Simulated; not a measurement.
# HF, PBEsol: a self-consistent calculation at fixed positions

Program: an electronic-structure code (development build), plane waves with its own PAW datasets. The system is an isolated atom, molecule or cluster in a periodic box.

## Input

Lengths are in Å, energies in eV and positions fractional. Keys for the starting density, mixing and convergence are left out.

```yaml
crystal:
  lattice:
    - [7.930372, 0.0, 0.0]
    - [0.0, 7.930372, 0.0]
    - [0.0, 0.0, 7.930372]
  atoms:
    - { symbol: H, position: [0.5, 0.5, 0.449306711], spin: 2.0 }
    - { symbol: F, position: [0.5, 0.5, 0.550693289] }
kpoints:
  mp_grid: { grid: [1, 1, 1], shift: [0.0, 0.0, 0.0] }
magnetization:
  spin_polarized: true
scf:
  occupations: { method: fermi_dirac, width: 0.02 }
hamiltonian:
  pseudopotentials: { kind: paw }
  xc: pbesol
basis:
  ecutwfc: 420
```

## Result

- Free energy: -815.4269 eV per cell, -407.7134 eV per atom (its zero depends on the PAW datasets)
- Energy extrapolated to zero smearing: -815.4269 eV per cell
- Valence electrons: 8
- k-points at the start of the run: 1
- Spin: collinear, with every site's spin moment under 0.01 μB

Electrons near each atom are the smooth valence density's integral over a sphere (radii in Å: H 0.66, F 0.96). The spheres may overlap, only waves up to 11 Å⁻¹ are summed, and the values aren't ionic charges.

| Atom | Electrons |
|---|---|
| H 1 | 1.69 |
| F 2 | 6.91 |

Long-wave Fourier components of the smooth valence density, as its integral over the cell times exp(-iG·r), in electrons:

| h k l | d, Å | Re | Im |
|---|---|---|---|
| 0 0 1 | 7.930 | -7.29 | 2.05 |
| 0 1 0 | 7.930 | -7.64 | 0.00 |
| 1 0 0 | 7.930 | -7.64 | 0.00 |
| 0 1 1 | 5.608 | 6.96 | -1.96 |
| 0 1 -1 | 5.608 | 6.96 | 1.96 |
| 1 0 1 | 5.608 | 6.96 | -1.96 |
| 1 0 -1 | 5.608 | 6.96 | 1.96 |
| 1 1 0 | 5.608 | 7.30 | 0.00 |
| 1 -1 0 | 5.608 | 7.30 | 0.00 |
| 1 1 1 | 4.579 | -6.66 | 1.87 |
| 1 1 -1 | 4.579 | -6.66 | -1.87 |
| 1 -1 1 | 4.579 | -6.66 | 1.87 |
| 1 -1 -1 | 4.579 | -6.66 | -1.87 |
| 0 0 2 | 3.965 | 5.49 | -3.43 |

This state isn't known to be the ground state.
